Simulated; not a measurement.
# HoS2Rb, PBE: a self-consistent calculation at fixed positions

Program: an electronic-structure code (development build), plane waves with its own PAW datasets. The cell is strained, with displaced atoms. It was generated, and needn't be a real material.

## Input

Lengths are in Å, energies in eV and positions fractional. Keys for the starting density, mixing and convergence are left out.

```yaml
crystal:
  lattice:
    - [2.002178, 3.51033, -0.013009]
    - [-2.034004, 3.528705, -0.013075]
    - [0.010733, -2.374751, 7.619574]
  atoms:
    - { symbol: Ho, position: [0.497524, 0.434772, 0.495974] }
    - { symbol: S, position: [0.258935, 0.210537, 0.68718] }
    - { symbol: S, position: [0.754906, 0.774791, 0.281009] }
    - { symbol: Rb, position: [0.089294, 0.930734, 0.010196] }
kpoints:
  mp_grid: { grid: [5, 5, 3], shift: [0.0, 0.0, 0.0] }
magnetization:
  spin_polarized: true
scf:
  occupations: { method: fermi_dirac }
hamiltonian:
  pseudopotentials: { kind: paw }
  xc: pbe
basis:
  ecutwfc: 420
```

## Result

- Free energy: -16397.4686 eV per cell, -4099.3672 eV per atom (its zero depends on the PAW datasets)
- Energy extrapolated to zero smearing: -16397.4572 eV per cell
- Valence electrons: 42
- k-points at the start of the run: 38
- Spin: collinear
- Total spin moment of the cell: about 4.0 μB

Electrons near each atom are the smooth valence density's integral over a sphere (radii in Å: Ho 1.40, S 1.32, Rb 1.40). The spheres may overlap, only waves up to 11 Å⁻¹ are summed, and the values aren't ionic charges. The spin moments are the program's own, from other spheres that don't overlap.

| Atom | Electrons | Spin moment, μB |
|---|---|---|
| Ho 1 | 18.78 | 3.81 |
| S 2 | 5.39 | 0.04 |
| S 3 | 5.38 | 0.04 |
| Rb 4 | 7.51 | 0.00 |

Long-wave Fourier components of the smooth valence density, as its integral over the cell times exp(-iG·r), in electrons:

| h k l | d, Å | Re | Im |
|---|---|---|---|
| 0 0 1 | 7.611 | -14.6 | -1.31 |
| 0 0 2 | 3.805 | 14.6 | -1.14 |
| 1 1 -1 | 3.482 | -7.85 | -6.13 |
| 0 1 0 | 3.472 | -7.59 | -3.71 |
| 1 0 0 | 3.446 | -10.5 | -2.83 |
| 0 1 -1 | 3.363 | 11.2 | 8.09 |
| 1 1 0 | 3.356 | 11.5 | 5.38 |
| 1 0 -1 | 3.339 | 12.5 | -1.53 |
| 1 1 -2 | 3.006 | 21.6 | 3.92 |
| 0 1 1 | 2.988 | 20.7 | 7.84 |
| 1 0 1 | 2.971 | 21.8 | -1.56 |
| 0 1 -2 | 2.790 | -6.99 | -2.81 |
| 1 1 1 | 2.778 | -5.62 | -6.06 |
| 1 0 -2 | 2.777 | -6.76 | -1.79 |

This state isn't known to be the ground state. An open f shell has many self-consistent states, and a run often ends in a higher one.
